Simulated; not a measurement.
# Rh4Lu2, a composed functional: a self-consistent calculation at fixed positions

Program: an electronic-structure code (development build), plane waves with its own PAW datasets. The cell matches entry 1523661 of the Crystallography Open Database, at 1.040 times its volume per atom.

## Input

Lengths are in Å, energies in eV and positions fractional. Keys for the starting density, mixing and convergence are left out.

```yaml
crystal:
  lattice:
    - [0.0, 3.72537024, 3.72537024]
    - [3.72537024, 0.0, 3.72537024]
    - [3.72537024, 3.72537024, 0.0]
  atoms:
    - { symbol: Rh, position: [0.625, 0.625, 0.625] }
    - { symbol: Rh, position: [0.125, 0.625, 0.625] }
    - { symbol: Rh, position: [0.625, 0.625, 0.125] }
    - { symbol: Rh, position: [0.625, 0.125, 0.625] }
    - { symbol: Lu, position: [0.0, 0.0, 0.0] }
    - { symbol: Lu, position: [0.25, 0.25, 0.25] }
kpoints:
  mp_grid: { grid: [4, 4, 4], shift: [0.0, 0.0, 0.0] }
magnetization:
  spin_polarized: false
scf:
  occupations: { method: fermi_dirac }
  lower_state_search: "off"
hamiltonian:
  pseudopotentials: { kind: paw }
  xc: { exchange: pbe, correlation: lda }
basis:
  ecutwfc: 420
```

## Result

- Free energy: -55447.4820 eV per cell, -9241.2470 eV per atom (its zero depends on the PAW datasets)
- Energy extrapolated to zero smearing: -55447.3987 eV per cell
- Valence electrons: 118
- k-points at the start of the run: 8
- Spin: not polarised

Electrons near each atom are the smooth valence density's integral over a sphere (radii in Å: Rh 1.40, Lu 1.40). The spheres may overlap, only waves up to 11 Å⁻¹ are summed, and the values aren't ionic charges.

| Atom | Electrons |
|---|---|
| Rh 1 | 16.47 |
| Rh 2 | 16.47 |
| Rh 3 | 16.47 |
| Rh 4 | 16.47 |
| Lu 5 | 22.95 |
| Lu 6 | 22.95 |

Long-wave Fourier components of the smooth valence density, as the integral over the cell of the density times exp(-iG·r), in electrons:

| h k l | d, Å | Re | Im |
|---|---|---|---|
| 0 1 0 | 4.302 | 1.26 | -1.26 |
| 1 0 0 | 4.302 | 1.26 | -1.26 |
| 1 1 1 | 4.302 | 1.26 | 1.26 |
| 0 0 1 | 4.302 | 1.26 | -1.26 |
| 1 2 1 | 2.634 | 31.5 | 0.00 |
| 2 1 1 | 2.634 | 31.5 | 0.00 |
| 0 1 -1 | 2.634 | 31.5 | 0.00 |
| 1 0 -1 | 2.634 | 31.5 | 0.00 |
| 1 1 2 | 2.634 | 31.5 | 0.00 |
| 1 -1 0 | 2.634 | 31.5 | 0.00 |
| 0 1 2 | 2.247 | 25.2 | 25.2 |
| 0 2 1 | 2.247 | 25.2 | 25.2 |
| 1 0 2 | 2.247 | 25.2 | 25.2 |
| 1 1 -1 | 2.247 | 25.2 | -25.2 |

This state isn't known to be the ground state.
